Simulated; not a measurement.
# K3MgZnAs2, r2SCAN: a self-consistent calculation at fixed positions

Program: an electronic-structure code (development build), plane waves with its own PAW datasets. The cell is a crystal's, with a point defect. It was generated, and needn't be a real material.

## Input

Lengths are in Å, energies in eV and positions fractional. Keys for the starting density, mixing and convergence are left out.

```yaml
crystal:
  lattice:
    - [5.582683, -0.009664, -0.002399]
    - [2.782583, 4.80801, -0.006445]
    - [2.784691, 1.590022, 8.67482]
  atoms:
    - { symbol: K, position: [0.793713, 0.770794, 0.622336] }
    - { symbol: K, position: [0.223915, 0.18539, 0.366435] }
    - { symbol: Mg, position: [0.593363, 0.628878, 0.164292] }
    - { symbol: K, position: [0.395325, 0.375601, 0.852019] }
    - { symbol: Zn, position: [0.976613, 0.008543, 0.99563] }
    - { symbol: As, position: [0.928803, 0.915502, 0.249225] }
    - { symbol: As, position: [0.064199, 0.089824, 0.754124] }
kpoints:
  mp_grid: { grid: [4, 4, 2], shift: [0.0, 0.0, 0.0] }
magnetization:
  spin_polarized: false
scf:
  occupations: { method: fermi_dirac }
  lower_state_search: "off"
hamiltonian:
  pseudopotentials: { kind: paw }
  xc: r2scan
basis:
  ecutwfc: 500
```

## Result

- Free energy: -19610.6718 eV per cell, -2801.5245 eV per atom (its zero depends on the PAW datasets)
- Energy extrapolated to zero smearing: -19610.6355 eV per cell
- Valence electrons: 79
- k-points at the start of the run: 20
- Spin: not polarised

Electrons near each atom are the smooth valence density's integral over a sphere (radii in Å: K 1.40, Mg 1.40, Zn 1.40, As 1.40). The spheres may overlap, only waves up to 11 Å⁻¹ are summed, and the values aren't ionic charges.

| Atom | Electrons |
|---|---|
| K 1 | 7.85 |
| K 2 | 7.85 |
| Mg 3 | 8.65 |
| K 4 | 7.85 |
| Zn 5 | 11.70 |
| As 6 | 14.09 |
| As 7 | 14.30 |

Long-wave Fourier components of the smooth valence density, as its integral over the cell times exp(-iG·r), in electrons:

| h k l | d, Å | Re | Im |
|---|---|---|---|
| 0 0 1 | 8.678 | 10.2 | -1.50 |
| 1 0 0 | 4.755 | 24.1 | 2.29 |
| 1 1 1 | 4.740 | 24.0 | 0.87 |
| 0 1 0 | 4.734 | 25.0 | 0.80 |
| 1 0 1 | 4.534 | 9.75 | 3.73 |
| 1 1 0 | 4.524 | 14.7 | -1.53 |
| 0 1 1 | 4.511 | 15.0 | -1.20 |
| 0 0 2 | 4.339 | -21.2 | 0.23 |
| 1 0 -1 | 3.881 | -6.18 | -1.58 |
| 0 1 -1 | 3.874 | -9.95 | -0.91 |
| 1 1 2 | 3.871 | -10.7 | 4.06 |
| 1 0 2 | 3.544 | 11.3 | 2.20 |
| 1 1 -1 | 3.541 | 13.8 | 0.92 |
| 0 1 2 | 3.530 | 13.4 | 2.22 |

This state isn't known to be the ground state.
